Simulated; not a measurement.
# SO3H3, a composed functional: a self-consistent calculation at fixed positions

Program: an electronic-structure code (development build), plane waves with its own PAW datasets. The system is an isolated atom, molecule or cluster in a periodic box.

## Input

Lengths are in Å, energies in eV and positions fractional. Keys for the starting density, mixing and convergence are left out.

```yaml
crystal:
  lattice:
    - [11.947603, 0.0, 0.0]
    - [0.0, 11.947603, 0.0]
    - [0.0, 0.0, 11.947603]
  atoms:
    - { symbol: S, position: [0.5, 0.5, 0.5] }
    - { symbol: O, position: [0.631327953, 0.5, 0.553951731] }
    - { symbol: H, position: [0.635081381, 0.5, 0.635121831] }
    - { symbol: O, position: [0.434336023, 0.613733344, 0.553951731] }
    - { symbol: H, position: [0.43245931, 0.616983907, 0.635121831] }
    - { symbol: O, position: [0.434336023, 0.386266656, 0.553951731] }
    - { symbol: H, position: [0.43245931, 0.383016093, 0.635121831] }
kpoints:
  mp_grid: { grid: [1, 1, 1], shift: [0, 0, 0] }
magnetization:
  spin_polarized: false
scf:
  occupations: { method: gaussian, width: 0.0689 }
hamiltonian:
  pseudopotentials: { kind: paw }
  xc: { exchange: pbesol, correlation: pbesol, exx: { coeff: 0.449 } }
total_charge: 1
basis:
  ecutwfc: 420
```

## Result

- Free energy: -2625.7120 eV per cell, -375.1017 eV per atom (its zero depends on the PAW datasets)
- Valence electrons: 26
- k-points at the start of the run: 1
- Spin: not polarised

Electrons near each atom are the smooth valence density's integral over a sphere (radii in Å: S 1.32, O 0.95, H 0.66). The spheres may overlap, only waves up to 11 Å⁻¹ are summed, and the values aren't ionic charges.

| Atom | Electrons |
|---|---|
| S 1 | 6.19 |
| O 2 | 5.86 |
| H 3 | 1.01 |
| O 4 | 5.86 |
| H 5 | 1.01 |
| O 6 | 5.86 |
| H 7 | 1.01 |

Long-wave Fourier components of the smooth valence density, as its integral over the cell times exp(-iG·r), in electrons:

| h k l | d, Å | Re | Im |
|---|---|---|---|
| 0 0 1 | 11.948 | -23.6 | 7.51 |
| 0 1 0 | 11.948 | -21.9 | 0.00 |
| 1 0 0 | 11.948 | -21.9 | -0.45 |
| 0 1 1 | 8.448 | 20.0 | -6.14 |
| 0 1 -1 | 8.448 | 20.0 | 6.14 |
| 1 0 1 | 8.448 | 20.1 | -5.74 |
| 1 0 -1 | 8.448 | 19.8 | 6.55 |
| 1 1 0 | 8.448 | 18.3 | -0.84 |
| 1 -1 0 | 8.448 | 18.3 | -0.84 |
| 1 1 1 | 6.898 | -16.4 | 5.69 |
| 1 1 -1 | 6.898 | -17.0 | -4.17 |
| 1 -1 1 | 6.898 | -16.4 | 5.69 |
| 1 -1 -1 | 6.898 | -17.0 | -4.17 |
| 0 0 2 | 5.974 | 17.5 | -12.6 |

This state isn't known to be the ground state.
